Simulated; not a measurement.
# Sb3Pr2Cu, a composed functional: a self-consistent calculation at fixed positions

Program: an electronic-structure code (development build), plane waves with its own PAW datasets. The cell is a known structure type with other elements put in, at an estimated volume. It was generated, and needn't be a real material.

## Input

Lengths are in Å, energies in eV and positions fractional. Keys for the starting density, mixing and convergence are left out.

```yaml
crystal:
  lattice:
    - [4.269528, 0.0, 0.0]
    - [0.0, 4.269528, 0.0]
    - [0.0, 0.0, 9.406171]
  atoms:
    - { symbol: Sb, position: [0.0, 0.5, 0.3835] }
    - { symbol: Sb, position: [0.5, 0.0, 0.6165] }
    - { symbol: Pr, position: [0.0, 0.5, 0.7315] }
    - { symbol: Pr, position: [0.5, 0.0, 0.2685] }
    - { symbol: Sb, position: [0.5, 0.5, 0.0] }
    - { symbol: Cu, position: [0.0, 0.0, 0.0] }
kpoints:
  mp_grid: { grid: [4, 4, 2], shift: [0.0, 0.0, 0.5] }
magnetization:
  spin_polarized: false
scf:
  occupations: { method: methfessel_paxton, width: 0.0372 }
  lower_state_search: "off"
hamiltonian:
  pseudopotentials: { kind: paw }
  xc: { exchange: pbe, correlation: pbe }
basis:
  ecutwfc: 420
```

## Result

- Free energy: -39949.3389 eV per cell, -6658.2231 eV per atom (its zero depends on the PAW datasets)
- Energy extrapolated to zero smearing: -39949.3396 eV per cell
- Valence electrons: 90
- k-points at the start of the run: 6
- Spin: not polarised

Electrons near each atom are the smooth valence density's integral over a sphere (radii in Å: Sb 1.40, Pr 1.40, Cu 1.40). The spheres may overlap, only waves up to 11 Å⁻¹ are summed, and the values aren't ionic charges.

| Atom | Electrons |
|---|---|
| Sb 1 | 13.14 |
| Sb 2 | 13.14 |
| Pr 3 | 10.40 |
| Pr 4 | 10.40 |
| Sb 5 | 13.05 |
| Cu 6 | 18.20 |

Long-wave Fourier components of the smooth valence density, as its integral over the cell times exp(-iG·r), in electrons:

| h k l | d, Å | Re | Im |
|---|---|---|---|
| 0 0 1 | 9.406 | 8.79 | 0.00 |
| 0 0 2 | 4.703 | 13.9 | 0.00 |
| 0 1 0 | 4.269 | 5.15 | 0.00 |
| 1 0 0 | 4.269 | 5.15 | 0.00 |
| 0 1 1 | 3.888 | 5.32 | -0.59 |
| 0 1 -1 | 3.888 | 5.32 | 0.59 |
| 1 0 1 | 3.888 | 5.32 | 0.59 |
| 1 0 -1 | 3.888 | 5.32 | -0.59 |
| 0 1 2 | 3.161 | 5.68 | -15.7 |
| 0 1 -2 | 3.161 | 5.68 | 15.7 |
| 1 0 2 | 3.161 | 5.68 | 15.7 |
| 1 0 -2 | 3.161 | 5.68 | -15.7 |
| 0 0 3 | 3.135 | 38.9 | 0.00 |
| 1 1 0 | 3.019 | -5.50 | 0.00 |

This state isn't known to be the ground state.
